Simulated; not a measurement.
# Lu2Na2S4, PBE: a self-consistent calculation at fixed positions

Program: an electronic-structure code (development build), plane waves with its own PAW datasets. The cell is strained, with displaced atoms. It was generated, and needn't be a real material.

## Input

Lengths are in Å, energies in eV and positions fractional. Keys for the starting density, mixing and convergence are left out.

```yaml
crystal:
  lattice:
    - [5.79074, 3.37684, 0.182607]
    - [-1.940864, 3.39523, -0.049737]
    - [0.202864, -2.244024, 6.659891]
  atoms:
    - { symbol: Lu, position: [0.263987, 0.763368, 0.500105], spin: 0.125 }
    - { symbol: Lu, position: [0.755647, 0.269123, 0.488811], spin: 0.125 }
    - { symbol: Na, position: [0.007416, 0.980016, 0.000837], spin: 0.125 }
    - { symbol: Na, position: [0.488415, 0.515322, 0.017165], spin: 0.125 }
    - { symbol: S, position: [0.119339, 0.374919, 0.727316], spin: 0.125 }
    - { symbol: S, position: [0.637534, 0.862571, 0.746169], spin: 0.125 }
    - { symbol: S, position: [0.393179, 0.110781, 0.269118], spin: 0.125 }
    - { symbol: S, position: [0.889197, 0.634879, 0.286683], spin: 0.125 }
kpoints:
  mp_grid: { grid: [3, 5, 3], shift: [0.0, 0.0, 0.0] }
magnetization:
  spin_polarized: true
scf:
  occupations: { method: fermi_dirac, width: 0.04 }
hamiltonian:
  pseudopotentials: { kind: paw }
  xc: pbe
basis:
  ecutwfc: 420
total_charge: 1.0
```

## Result

- Free energy: -36066.9665 eV per cell, -4508.3708 eV per atom (its zero depends on the PAW datasets)
- Energy extrapolated to zero smearing: -36066.9524 eV per cell
- Valence electrons: 91
- k-points at the start of the run: 23
- Spin: collinear, with every site's spin moment under 0.01 μB

Electrons near each atom are the smooth valence density's integral over a sphere (radii in Å: Lu 1.40, Na 1.40, S 1.32). The spheres may overlap, only waves up to 11 Å⁻¹ are summed, and the values aren't ionic charges.

| Atom | Electrons |
|---|---|
| Lu 1 | 22.76 |
| Lu 2 | 22.84 |
| Na 3 | 8.25 |
| Na 4 | 8.28 |
| S 5 | 5.29 |
| S 6 | 5.23 |
| S 7 | 5.36 |
| S 8 | 5.36 |

Long-wave Fourier components of the smooth valence density, as its integral over the cell times exp(-iG·r), in electrons:

| h k l | d, Å | Re | Im |
|---|---|---|---|
| 1 0 0 | 6.663 | -0.82 | -0.39 |
| 0 0 1 | 6.656 | -31.4 | -2.37 |
| 1 0 -1 | 5.000 | -0.70 | -2.17 |
| 1 0 1 | 4.464 | 1.45 | 0.29 |
| 0 1 -1 | 3.778 | 2.39 | 1.19 |
| 0 1 0 | 3.725 | -0.55 | 2.24 |
| 1 1 -1 | 3.340 | -20.7 | 8.31 |
| 2 0 0 | 3.331 | -21.2 | 4.78 |
| 0 0 2 | 3.328 | 37.9 | 2.10 |
| 1 -1 0 | 3.289 | -22.7 | -1.51 |
| 1 -1 1 | 3.235 | 37.4 | 3.52 |
| 1 1 0 | 3.216 | 36.9 | -5.04 |
| 2 0 -1 | 3.123 | 36.7 | -3.55 |
| 1 0 -2 | 3.122 | 2.74 | -2.51 |

This state isn't known to be the ground state.
